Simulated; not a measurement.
# NaFeO2, a composed functional: a self-consistent calculation at fixed positions

Program: an electronic-structure code (development build), plane waves with its own PAW datasets. The cell is a known structure type with other elements put in, at an estimated volume. It was generated, and needn't be a real material.

## Input

Lengths are in Å, energies in eV and positions fractional. Keys for the starting density, mixing and convergence are left out.

```yaml
crystal:
  lattice:
    - [1.407192, 2.437327, 0.0]
    - [-1.407192, 2.437327, 0.0]
    - [0.0, -1.624885, 5.194373]
  atoms:
    - { symbol: Na, position: [0.0, 0.0, 0.0] }
    - { symbol: Fe, position: [0.5, 0.5, 0.5], spin: 4.0 }
    - { symbol: O, position: [0.228, 0.228, 0.684] }
    - { symbol: O, position: [0.772, 0.772, 0.316] }
kpoints:
  mp_grid: { grid: [5, 5, 2], shift: [0, 0, 0] }
magnetization:
  spin_polarized: true
scf:
  occupations: { method: cold, width: 0.1284 }
hamiltonian:
  pseudopotentials: { kind: paw }
  xc:
    exchange: pbe
    correlation: pbe
    exx: { coeff: 0.159, omega: 0.106 }
basis:
  ecutwfc: 420
```

## Result

The hybrid ran on the mesh above. Its free energy and density were then corrected to a 7×7×4 mesh, by adding the change that a PBE run showed between the two meshes.

- Free energy: -7101.1102 eV per cell, -1775.2776 eV per atom (its zero depends on the PAW datasets)
- Valence electrons: 37
- k-points at the start of the run: 18
- Spin: collinear
- Total spin moment of the cell: about 1.0 μB

Electrons near each atom are the smooth valence density's integral over a sphere (radii in Å: Na 1.40, Fe 1.40, O 0.95). The spheres may overlap, only waves up to 11 Å⁻¹ are summed, and the values aren't ionic charges. The spin moments are the program's own, from other spheres that don't overlap.

| Atom | Electrons | Spin moment, μB |
|---|---|---|
| Na 1 | 8.66 | 0.00 |
| Fe 2 | 17.40 | 0.89 |
| O 3 | 5.85 | 0.00 |
| O 4 | 5.85 | 0.00 |

Long-wave Fourier components of the smooth valence density, as its integral over the cell times exp(-iG·r), in electrons:

| h k l | d, Å | Re | Im |
|---|---|---|---|
| 0 0 1 | 5.194 | -10.5 | 0.00 |
| 0 0 2 | 2.597 | 11.1 | 0.00 |
| 0 1 0 | 2.408 | -2.76 | 0.00 |
| 1 0 0 | 2.408 | -2.76 | 0.00 |
| 1 1 -1 | 2.408 | -2.76 | 0.00 |
| 0 1 -1 | 2.326 | 8.41 | 0.00 |
| 1 0 -1 | 2.326 | 8.41 | 0.00 |
| 1 1 0 | 2.326 | 8.41 | 0.00 |
| 0 1 1 | 2.066 | 19.6 | 0.00 |
| 1 0 1 | 2.066 | 19.6 | 0.00 |
| 1 1 -2 | 2.066 | 19.6 | 0.00 |
| 1 1 1 | 1.920 | 0.66 | 0.00 |
| 0 1 -2 | 1.920 | 0.67 | 0.00 |
| 1 0 -2 | 1.920 | 0.67 | 0.00 |

This state isn't known to be the ground state.
